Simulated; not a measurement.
# Pb2Se2SnLi2Au, r2SCAN: a self-consistent calculation at fixed positions

Program: an electronic-structure code (development build), plane waves with its own PAW datasets. The cell is a stack of two films. It was generated, and needn't be a real material.

## Input

Lengths are in Å, energies in eV and positions fractional. Keys for the starting density, mixing and convergence are left out.

```yaml
crystal:
  lattice:
    - [4.47631, -0.024044, -0.070111]
    - [2.217332, 3.924927, -0.00688]
    - [-0.176536, 0.081918, 11.429255]
  atoms:
    - { symbol: Pb, position: [0.161388, 0.30341, 0.242929] }
    - { symbol: Pb, position: [0.492192, 0.659113, 0.525026] }
    - { symbol: Se, position: [0.405785, 0.725133, 0.066657] }
    - { symbol: Se, position: [0.819296, 0.976734, 0.362766] }
    - { symbol: Sn, position: [0.257868, 0.110421, 0.942907] }
    - { symbol: Li, position: [0.639905, 0.427608, 0.750411] }
    - { symbol: Li, position: [0.338775, 0.055552, 0.670343] }
    - { symbol: Au, position: [0.036532, 0.730052, 0.845867] }
kpoints:
  mp_grid: { grid: [5, 5, 2], shift: [0.5, 0.0, 0.0] }
magnetization:
  spin_polarized: false
scf:
  occupations: { method: fermi_dirac }
  lower_state_search: "off"
hamiltonian:
  pseudopotentials: { kind: paw }
  xc: r2scan
basis:
  ecutwfc: 500
```

## Result

- Free energy: -54408.8556 eV per cell, -6801.1069 eV per atom (its zero depends on the PAW datasets)
- Energy extrapolated to zero smearing: -54408.8040 eV per cell
- Valence electrons: 99
- k-points at the start of the run: 26
- Spin: not polarised

Electrons near each atom are the smooth valence density's integral over a sphere (radii in Å: Pb 1.40, Se 1.40, Sn 1.40, Li 1.40, Au 1.40). The spheres may overlap, only waves up to 11 Å⁻¹ are summed, and the values aren't ionic charges.

| Atom | Electrons |
|---|---|
| Pb 1 | 11.88 |
| Pb 2 | 11.97 |
| Se 3 | 15.45 |
| Se 4 | 14.95 |
| Sn 5 | 12.72 |
| Li 6 | 2.70 |
| Li 7 | 2.78 |
| Au 8 | 17.92 |

Long-wave Fourier components of the smooth valence density, as its integral over the cell times exp(-iG·r), in electrons:

| h k l | d, Å | Re | Im |
|---|---|---|---|
| 0 0 1 | 11.424 | 13.1 | -4.11 |
| 0 0 2 | 5.712 | 5.93 | 20.0 |
| 0 1 0 | 3.937 | 8.30 | 19.7 |
| 1 0 0 | 3.908 | 1.37 | -17.1 |
| 1 1 0 | 3.873 | 3.61 | -2.06 |
| 0 0 3 | 3.808 | -2.00 | 4.42 |
| 0 1 1 | 3.738 | -11.1 | -0.88 |
| 1 0 -1 | 3.736 | 0.10 | -26.0 |
| 0 1 -1 | 3.706 | 10.9 | 9.74 |
| 1 1 -1 | 3.690 | -2.26 | -9.86 |
| 1 0 1 | 3.659 | 8.01 | -20.4 |
| 1 1 1 | 3.646 | -6.95 | -4.08 |
| 1 0 -2 | 3.277 | -13.3 | -31.6 |
| 0 1 2 | 3.263 | 1.71 | 29.4 |

This state isn't known to be the ground state.
